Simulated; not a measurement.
# Te5Ce2, r2SCAN: a self-consistent calculation at fixed positions

Program: an electronic-structure code (development build), plane waves with its own PAW datasets. The cell is a crystal's, with a point defect. It was generated, and needn't be a real material.

## Input

Lengths are in Å, energies in eV and positions fractional. Keys for the starting density, mixing and convergence are left out.

```yaml
crystal:
  lattice:
    - [4.250344, -0.010917, 0.00053]
    - [2.15759, -12.746632, 0.158641]
    - [-0.000532, 0.053476, -4.267731]
  atoms:
    - { symbol: Te, position: [0.057408, 0.850041, 0.334113] }
    - { symbol: Te, position: [0.894382, 0.11563, 0.817718] }
    - { symbol: Ce, position: [0.150293, 0.685974, 0.694244] }
    - { symbol: Ce, position: [0.814479, 0.312457, 0.263462] }
    - { symbol: Te, position: [0.305789, 0.108298, 0.129923] }
    - { symbol: Te, position: [0.232247, 0.431948, 0.725477] }
    - { symbol: Te, position: [0.665315, 0.576614, 0.262793] }
kpoints:
  mp_grid: { grid: [4, 2, 4], shift: [0.0, 0.5, 0.5] }
magnetization:
  spin_polarized: false
scf:
  occupations: { method: fermi_dirac, width: 0.0888 }
  lower_state_search: standard
hamiltonian:
  pseudopotentials: { kind: paw }
  xc: r2scan
basis:
  ecutwfc: 500
```

## Result

- Free energy: -48156.4876 eV per cell, -6879.4982 eV per atom (its zero depends on the PAW datasets)
- Energy extrapolated to zero smearing: -48156.3433 eV per cell
- Valence electrons: 104
- k-points at the start of the run: 16
- Spin: not polarised

Electrons near each atom are the smooth valence density's integral over a sphere (radii in Å: Te 1.40, Ce 1.40). The spheres may overlap, only waves up to 11 Å⁻¹ are summed, and the values aren't ionic charges.

| Atom | Electrons |
|---|---|
| Te 1 | 14.25 |
| Te 2 | 14.59 |
| Ce 3 | 9.38 |
| Ce 4 | 9.25 |
| Te 5 | 14.58 |
| Te 6 | 14.17 |
| Te 7 | 14.20 |

Long-wave Fourier components of the smooth valence density, as its integral over the cell times exp(-iG·r), in electrons:

| h k l | d, Å | Re | Im |
|---|---|---|---|
| 0 1 0 | 12.738 | -3.85 | -6.68 |
| 0 2 0 | 6.369 | 4.31 | -15.0 |
| 0 0 1 | 4.267 | 1.09 | -8.87 |
| 0 3 0 | 4.246 | -15.5 | -15.9 |
| 1 1 0 | 4.196 | 14.6 | -0.94 |
| 1 0 0 | 4.189 | 18.6 | -8.95 |
| 0 1 -1 | 4.077 | 1.75 | -9.73 |
| 0 1 1 | 4.016 | 18.0 | -19.0 |
| 1 2 0 | 3.809 | -0.91 | 7.33 |
| 1 -1 0 | 3.793 | 9.26 | -6.98 |
| 0 2 -1 | 3.586 | 1.94 | -20.0 |
| 0 2 1 | 3.505 | 5.75 | -12.4 |
| 1 3 0 | 3.272 | -31.0 | -0.72 |
| 1 -2 0 | 3.256 | -17.2 | -10.8 |

This state isn't known to be the ground state.
